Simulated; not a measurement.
# V4N4, PBE: a self-consistent calculation at fixed positions

Program: an electronic-structure code (development build), plane waves with its own PAW datasets. The cell is strained, with displaced atoms. It was generated, and needn't be a real material.

## Input

Lengths are in Å, energies in eV and positions fractional. Keys for the starting density, mixing and convergence are left out.

```yaml
crystal:
  lattice:
    - [-2.052567, 4.275037, 2.116029]
    - [2.186721, -1.971076, 4.033328]
    - [2.032528, 2.065375, 0.124246]
  atoms:
    - { symbol: V, position: [0.244951, 0.388061, 0.928988] }
    - { symbol: V, position: [0.258499, 0.873317, 0.374029] }
    - { symbol: V, position: [0.743232, 0.136224, 0.619209] }
    - { symbol: V, position: [0.757221, 0.592438, 0.129409] }
    - { symbol: "N", position: [0.006097, 0.998604, 0.945437] }
    - { symbol: "N", position: [0.965273, 0.504063, 0.568624] }
    - { symbol: "N", position: [0.493069, 0.747446, 0.775079] }
    - { symbol: "N", position: [0.49359, 0.255243, 0.254667] }
kpoints:
  mp_grid: { grid: [4, 4, 7], shift: [0.5, 0.5, 0.5] }
magnetization:
  spin_polarized: false
scf:
  occupations: { method: methfessel_paxton, width: 0.0323 }
  lower_state_search: "off"
hamiltonian:
  pseudopotentials: { kind: paw }
  xc: pbe
basis:
  ecutwfc: 420
```

## Result

- Free energy: -13192.4338 eV per cell, -1649.0542 eV per atom (its zero depends on the PAW datasets)
- Energy extrapolated to zero smearing: -13192.4336 eV per cell
- Valence electrons: 72
- k-points at the start of the run: 56
- Spin: not polarised

Electrons near each atom are the smooth valence density's integral over a sphere (radii in Å: V 1.40, N 1.02). The spheres may overlap, only waves up to 11 Å⁻¹ are summed, and the values aren't ionic charges.

| Atom | Electrons |
|---|---|
| V 1 | 13.04 |
| V 2 | 13.16 |
| V 3 | 13.10 |
| V 4 | 13.61 |
| N 5 | 5.01 |
| N 6 | 5.24 |
| N 7 | 5.08 |
| N 8 | 5.14 |

Long-wave Fourier components of the smooth valence density, as its integral over the cell times exp(-iG·r), in electrons:

| h k l | d, Å | Re | Im |
|---|---|---|---|
| 0 1 0 | 4.884 | -2.82 | -1.35 |
| 1 0 0 | 4.809 | -0.29 | 0.41 |
| 1 -1 0 | 3.831 | -3.60 | -2.23 |
| 1 1 0 | 3.128 | 1.54 | -1.83 |
| 1 0 1 | 2.817 | -1.32 | -0.37 |
| 0 0 1 | 2.720 | 1.72 | -0.19 |
| 0 1 1 | 2.513 | -4.37 | 0.88 |
| 1 1 1 | 2.452 | -16.7 | 1.84 |
| 0 2 0 | 2.442 | 2.85 | 0.56 |
| 1 -1 1 | 2.428 | 0.96 | 0.71 |
| 2 0 0 | 2.404 | -17.0 | 1.82 |
| 1 -2 0 | 2.378 | -15.8 | 1.86 |
| 2 -1 0 | 2.352 | 3.48 | -2.54 |
| 0 1 -1 | 2.260 | -15.9 | -1.90 |

This state isn't known to be the ground state.
